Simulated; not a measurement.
# Sb4HgIn2, PBE0: a self-consistent calculation at fixed positions

Program: an electronic-structure code (development build), plane waves with its own PAW datasets. The cell is a known structure type with other elements put in, at an estimated volume. It was generated, and needn't be a real material.

## Input

Lengths are in Å, energies in eV and positions fractional. Keys for the starting density, mixing and convergence are left out.

```yaml
crystal:
  lattice:
    - [0.0, 5.889906, 0.0]
    - [5.889906, 0.0, 0.0]
    - [2.944953, 2.944953, -6.028877]
  atoms:
    - { symbol: Sb, position: [0.367, 0.407, 0.726] }
    - { symbol: Sb, position: [0.593, 0.093, 0.274] }
    - { symbol: Sb, position: [0.907, 0.867, 0.726] }
    - { symbol: Sb, position: [0.133, 0.633, 0.274] }
    - { symbol: Hg, position: [0.0, 0.0, 0.0] }
    - { symbol: In, position: [0.75, 0.25, 0.5] }
    - { symbol: In, position: [0.5, 0.5, 0.0] }
kpoints:
  mp_grid: { grid: [2, 2, 2], shift: [0, 0, 0] }
magnetization:
  spin_polarized: false
scf:
  occupations: { method: cold, width: 0.0213 }
hamiltonian:
  pseudopotentials: { kind: paw }
  xc: pbe0
basis:
  ecutwfc: 420
```

## Result

The hybrid ran on the mesh above. Its free energy and density were then corrected to a 4×4×3 mesh, by adding the change that a PBE run showed between the two meshes.

- Free energy: -50964.6497 eV per cell, -7280.6642 eV per atom (its zero depends on the PAW datasets)
- Valence electrons: 106
- k-points at the start of the run: 4
- Spin: not polarised

Electrons near each atom are the smooth valence density's integral over a sphere (radii in Å: Sb 1.40, Hg 1.40, In 1.40). The spheres may overlap, only waves up to 11 Å⁻¹ are summed, and the values aren't ionic charges.

| Atom | Electrons |
|---|---|
| Sb 1 | 13.17 |
| Sb 2 | 13.17 |
| Sb 3 | 13.17 |
| Sb 4 | 13.17 |
| Hg 5 | 18.83 |
| In 6 | 11.79 |
| In 7 | 11.72 |

Long-wave Fourier components of the smooth valence density, as its integral over the cell times exp(-iG·r), in electrons:

| h k l | d, Å | Re | Im |
|---|---|---|---|
| 0 0 1 | 6.029 | 9.83 | 0.00 |
| 0 1 0 | 5.292 | 6.34 | -5.90 |
| 0 1 1 | 5.292 | 6.35 | 5.90 |
| 1 0 0 | 5.292 | 6.35 | 5.90 |
| 1 0 1 | 5.292 | 6.34 | -5.90 |
| 1 1 1 | 4.165 | 14.6 | 0.00 |
| 1 -1 0 | 4.165 | 14.6 | 0.00 |
| 1 1 0 | 3.427 | 30.7 | 38.1 |
| 1 1 2 | 3.427 | 30.7 | -38.1 |
| 1 -1 1 | 3.427 | 30.7 | 38.1 |
| 1 -1 -1 | 3.427 | 30.7 | -38.1 |
| 0 1 2 | 3.320 | 5.28 | -10.8 |
| 0 1 -1 | 3.320 | 5.28 | 10.8 |
| 1 0 2 | 3.320 | 5.28 | 10.8 |

This state isn't known to be the ground state.
